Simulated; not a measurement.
# Mo4Te8Co4, r2SCAN: a self-consistent calculation at fixed positions

Program: an electronic-structure code (development build), plane waves with its own PAW datasets. The cell is a known structure type with other elements put in, at an estimated volume. It was generated, and needn't be a real material.

## Input

Lengths are in Å, energies in eV and positions fractional. Keys for the starting density, mixing and convergence are left out.

```yaml
crystal:
  lattice:
    - [8.078673, 0.0, 0.0]
    - [0.0, 6.208243, 0.0]
    - [-3.481259, 0.0, 6.895005]
  atoms:
    - { symbol: Mo, position: [0.4904, 0.4846, 0.1994] }
    - { symbol: Mo, position: [0.5096, 0.9846, 0.3006] }
    - { symbol: Mo, position: [0.5096, 0.5154, 0.8006] }
    - { symbol: Mo, position: [0.4904, 0.0154, 0.6994] }
    - { symbol: Te, position: [0.1804, 0.7501, 0.091] }
    - { symbol: Te, position: [0.8196, 0.2501, 0.409] }
    - { symbol: Te, position: [0.8196, 0.2499, 0.909] }
    - { symbol: Te, position: [0.1804, 0.7499, 0.591] }
    - { symbol: Te, position: [0.7276, 0.7431, 0.6378] }
    - { symbol: Te, position: [0.2724, 0.2431, 0.8622] }
    - { symbol: Te, position: [0.2724, 0.2569, 0.3622] }
    - { symbol: Te, position: [0.7276, 0.7569, 0.1378] }
    - { symbol: Co, position: [0.3985, 0.6526, 0.4442] }
    - { symbol: Co, position: [0.6015, 0.1526, 0.0558] }
    - { symbol: Co, position: [0.6015, 0.3474, 0.5558] }
    - { symbol: Co, position: [0.3985, 0.8474, 0.9442] }
kpoints:
  mp_grid: { grid: [3, 3, 3], shift: [0.5, 0.5, 0.5] }
magnetization:
  spin_polarized: false
scf:
  occupations: { method: fermi_dirac }
  lower_state_search: "off"
hamiltonian:
  pseudopotentials: { kind: paw }
  xc: r2scan
basis:
  ecutwfc: 500
```

## Result

- Free energy: -96356.5867 eV per cell, -6022.2867 eV per atom (its zero depends on the PAW datasets)
- Energy extrapolated to zero smearing: -96356.3842 eV per cell
- Valence electrons: 252
- k-points at the start of the run: 10
- Spin: not polarised

Electrons near each atom are the smooth valence density's integral over a sphere (radii in Å: Mo 1.40, Te 1.40, Co 1.39). The spheres may overlap, only waves up to 11 Å⁻¹ are summed, and the values aren't ionic charges.

| Atom | Electrons |
|---|---|
| Mo 1 | 12.66 |
| Mo 2 | 12.66 |
| Mo 3 | 12.66 |
| Mo 4 | 12.66 |
| Te 5 | 14.21 |
| Te 6 | 14.21 |
| Te 7 | 14.21 |
| Te 8 | 14.21 |
| Te 9 | 14.24 |
| Te 10 | 14.24 |
| Te 11 | 14.24 |
| Te 12 | 14.24 |
| Co 13 | 17.19 |
| Co 14 | 17.19 |
| Co 15 | 17.19 |
| Co 16 | 17.19 |

Long-wave Fourier components of the smooth valence density, as its integral over the cell times exp(-iG·r), in electrons:

| h k l | d, Å | Re | Im |
|---|---|---|---|
| 1 0 0 | 7.212 | -85.0 | 0.00 |
| 1 1 0 | 4.705 | 24.8 | 0.00 |
| 1 -1 0 | 4.705 | -24.8 | 0.00 |
| 0 1 1 | 4.614 | 20.1 | 0.00 |
| 0 1 -1 | 4.614 | 20.1 | 0.00 |
| 1 1 -1 | 4.561 | -23.6 | 0.00 |
| 1 -1 -1 | 4.561 | -23.6 | 0.00 |
| 1 0 -2 | 3.860 | -22.0 | 0.00 |
| 2 0 0 | 3.606 | -17.0 | 0.00 |
| 0 0 2 | 3.447 | 23.8 | 0.00 |
| 1 1 1 | 3.443 | -3.05 | 0.00 |
| 1 -1 1 | 3.443 | -3.05 | 0.00 |
| 2 1 -1 | 3.378 | 11.1 | 0.00 |
| 2 -1 -1 | 3.378 | 11.1 | 0.00 |

This state isn't known to be the ground state.
